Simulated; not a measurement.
# Hg2P2Na4, PBE: a self-consistent calculation at fixed positions

Program: an electronic-structure code (development build), plane waves with its own PAW datasets. The cell is a known structure type with other elements put in, at an estimated volume. It was generated, and needn't be a real material.

## Input

Lengths are in Å, energies in eV and positions fractional. Keys for the starting density, mixing and convergence are left out.

```yaml
crystal:
  lattice:
    - [4.555564, 3.667571, 0.0]
    - [4.555564, -3.667571, 0.0]
    - [0.0, 0.0, -5.569664]
  atoms:
    - { symbol: Hg, position: [0.5, 0.5, 0.0] }
    - { symbol: Hg, position: [0.5, 0.5, 0.5] }
    - { symbol: P, position: [0.2405, 0.7595, 0.75] }
    - { symbol: P, position: [0.7595, 0.2405, 0.25] }
    - { symbol: Na, position: [0.6861, 0.9685, 0.75] }
    - { symbol: Na, position: [0.3139, 0.0315, 0.25] }
    - { symbol: Na, position: [0.9685, 0.6861, 0.25] }
    - { symbol: Na, position: [0.0315, 0.3139, 0.75] }
kpoints:
  mp_grid: { grid: [3, 3, 3], shift: [0.0, 0.0, 0.0] }
magnetization:
  spin_polarized: false
scf:
  occupations: { method: fermi_dirac }
  lower_state_search: "off"
hamiltonian:
  pseudopotentials: { kind: paw }
  xc: pbe
basis:
  ecutwfc: 420
```

## Result

- Free energy: -35084.6692 eV per cell, -4385.5837 eV per atom (its zero depends on the PAW datasets)
- Energy extrapolated to zero smearing: -35084.6214 eV per cell
- Valence electrons: 86
- k-points at the start of the run: 8
- Spin: not polarised

Electrons near each atom are the smooth valence density's integral over a sphere (radii in Å: Hg 1.40, P 1.39, Na 1.40). The spheres may overlap, only waves up to 11 Å⁻¹ are summed, and the values aren't ionic charges.

| Atom | Electrons |
|---|---|
| Hg 1 | 18.88 |
| Hg 2 | 18.88 |
| P 3 | 4.62 |
| P 4 | 4.62 |
| Na 5 | 8.25 |
| Na 6 | 8.25 |
| Na 7 | 8.25 |
| Na 8 | 8.25 |

Long-wave Fourier components of the smooth valence density, as its integral over the cell times exp(-iG·r), in electrons:

| h k l | d, Å | Re | Im |
|---|---|---|---|
| 0 1 0 | 5.714 | -24.7 | 0.00 |
| 1 0 0 | 5.714 | -24.7 | 0.00 |
| 1 1 0 | 4.556 | 21.5 | 0.00 |
| 0 1 1 | 3.988 | 4.85 | 0.00 |
| 0 1 -1 | 3.988 | -4.85 | 0.00 |
| 1 0 1 | 3.988 | -4.85 | 0.00 |
| 1 0 -1 | 3.988 | 4.85 | 0.00 |
| 1 -1 0 | 3.668 | 17.8 | 0.00 |
| 1 -1 1 | 3.063 | -25.6 | 0.00 |
| 1 -1 -1 | 3.063 | 25.6 | 0.00 |
| 0 2 0 | 2.857 | 23.7 | 0.00 |
| 2 0 0 | 2.857 | 23.7 | 0.00 |
| 1 2 0 | 2.806 | -39.5 | 0.00 |
| 2 1 0 | 2.806 | -39.5 | 0.00 |

This state isn't known to be the ground state.
